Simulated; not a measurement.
# N2Si2O2C2, r2SCAN: a self-consistent calculation at fixed positions

Program: an electronic-structure code (development build), plane waves with its own PAW datasets. The cell is a known structure type with other elements put in, then strained and with its atoms displaced. It was generated, and needn't be a real material.

## Input

Lengths are in Å, energies in eV and positions fractional. Keys for the starting density, mixing and convergence are left out.

```yaml
crystal:
  lattice:
    - [5.39897, 0.010617, 0.052967]
    - [0.012361, 6.20767, 0.053638]
    - [0.03306, 0.028755, 3.449069]
  atoms:
    - { symbol: "N", position: [0.782777, 0.233273, 0.22527] }
    - { symbol: "N", position: [0.215022, 0.756473, 0.780023] }
    - { symbol: Si, position: [0.981373, 0.000564, 0.983792] }
    - { symbol: Si, position: [0.019288, 0.495441, 0.019075] }
    - { symbol: O, position: [0.377804, 0.25241, 0.44237] }
    - { symbol: O, position: [0.615411, 0.733326, 0.557577] }
    - { symbol: C, position: [0.592592, 0.232693, 0.359559] }
    - { symbol: C, position: [0.414249, 0.742283, 0.665431] }
kpoints:
  mp_grid: { grid: [4, 3, 5], shift: [0.0, 0.0, 0.5] }
magnetization:
  spin_polarized: false
scf:
  occupations: { method: fermi_dirac }
  lower_state_search: "off"
hamiltonian:
  pseudopotentials: { kind: paw }
  xc: r2scan
basis:
  ecutwfc: 500
```

## Result

- Free energy: -3679.8889 eV per cell, -459.9861 eV per atom (its zero depends on the PAW datasets)
- Energy extrapolated to zero smearing: -3679.8468 eV per cell
- Valence electrons: 38
- k-points at the start of the run: 31
- Spin: not polarised

Electrons near each atom are the smooth valence density's integral over a sphere (radii in Å: N 1.02, Si 1.40, O 0.95, C 1.06). The spheres may overlap, only waves up to 11 Å⁻¹ are summed, and the values aren't ionic charges.

| Atom | Electrons |
|---|---|
| N 1 | 5.66 |
| N 2 | 5.60 |
| Si 3 | 3.02 |
| Si 4 | 2.85 |
| O 5 | 5.99 |
| O 6 | 6.09 |
| C 7 | 5.90 |
| C 8 | 6.07 |

Long-wave Fourier components of the smooth valence density, as its integral over the cell times exp(-iG·r), in electrons:

| h k l | d, Å | Re | Im |
|---|---|---|---|
| 0 1 0 | 6.207 | 0.20 | -0.09 |
| 1 0 0 | 5.398 | -6.33 | -0.07 |
| 1 1 0 | 4.081 | 4.29 | 0.43 |
| 1 -1 0 | 4.066 | -3.38 | 0.80 |
| 0 0 1 | 3.448 | -7.77 | 0.18 |
| 0 2 0 | 3.103 | -18.2 | -1.86 |
| 0 1 1 | 3.036 | -12.8 | -0.02 |
| 0 1 -1 | 2.993 | 13.7 | 0.74 |
| 1 0 1 | 2.932 | 16.3 | -0.36 |
| 1 0 -1 | 2.881 | 3.40 | 0.02 |
| 2 0 0 | 2.699 | -2.30 | -0.10 |
| 1 2 0 | 2.695 | 10.8 | 1.21 |
| 1 -2 0 | 2.686 | 7.40 | -0.80 |
| 1 1 1 | 2.668 | 8.88 | 0.74 |

This state isn't known to be the ground state.
